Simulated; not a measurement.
# Cu2O2, PBE +U: a self-consistent calculation at fixed positions

Program: an electronic-structure code (development build), plane waves with its own PAW datasets. The cell is a known structure type with other elements put in, at an estimated volume. It was generated, and needn't be a real material.

## Input

Lengths are in Å, energies in eV and positions fractional. Keys for the starting density, mixing and convergence are left out.

```yaml
crystal:
  lattice:
    - [4.17685902, 2.08842951, 2.08842951]
    - [2.08842951, 4.17685902, 2.08842951]
    - [2.08842951, 2.08842951, 4.17685902]
  atoms:
    - { symbol: Cu, position: [0.0, 0.0, 0.0], spin: 0.58 }
    - { symbol: Cu, position: [0.5, 0.5, 0.5], spin: 0.58 }
    - { symbol: O, position: [0.25, 0.25, 0.25], spin: 0.6 }
    - { symbol: O, position: [0.75, 0.75, 0.75], spin: 0.6 }
kpoints:
  mp_grid: { grid: [7, 7, 7], shift: [0.5, 0.5, 0.5] }
magnetization:
  spin_polarized: true
scf:
  occupations: { method: fermi_dirac, width: 0.0444 }
  lower_state_search: "off"
hamiltonian:
  pseudopotentials: { kind: paw }
  xc: pbe
  hubbard:
    projectors: all-electron-ortho-atomic
    sites: [{ species: Cu, l: d, u_eff: 5.1 }]
basis:
  ecutwfc: 420
```

## Result

- Free energy: -14379.5364 eV per cell, -3594.8841 eV per atom (its zero depends on the PAW datasets)
- Valence electrons: 50
- Spin: collinear
- Total spin moment of the cell: about 1.3 μB

Electrons near each atom are the smooth valence density's integral over a sphere (radii in Å: Cu 1.40, O 0.95). The spheres may overlap, only waves up to 11 Å⁻¹ are summed, and the values aren't ionic charges. The spin moments are the program's own, from other spheres that don't overlap.

| Atom | Electrons | Spin moment, μB |
|---|---|---|
| Cu 1 | 18.88 | 0.36 |
| Cu 2 | 18.88 | 0.36 |
| O 3 | 5.61 | 0.28 |
| O 4 | 5.61 | 0.28 |

Long-wave Fourier components of the smooth valence density, as its integral over the cell times exp(-iG·r), in electrons:

| h k l | d, Å | Re | Im |
|---|---|---|---|
| 0 1 1 | 2.412 | 18.6 | 0.00 |
| 1 0 1 | 2.412 | 18.6 | 0.00 |
| 1 1 0 | 2.412 | 18.6 | 0.00 |
| 2 2 2 | 2.412 | 18.6 | 0.00 |
| 1 1 2 | 2.088 | 29.9 | 0.00 |
| 1 2 1 | 2.088 | 29.9 | 0.00 |
| 2 1 1 | 2.088 | 29.9 | 0.00 |
| 0 1 -1 | 1.477 | 20.4 | 0.00 |
| 1 0 -1 | 1.477 | 20.4 | 0.00 |
| 1 -1 0 | 1.477 | 20.4 | 0.00 |
| 2 3 3 | 1.477 | 20.4 | 0.00 |
| 3 2 3 | 1.477 | 20.4 | 0.00 |
| 3 3 2 | 1.477 | 20.4 | 0.00 |
| 0 0 2 | 1.259 | 11.4 | 0.00 |

This state isn't known to be the ground state.
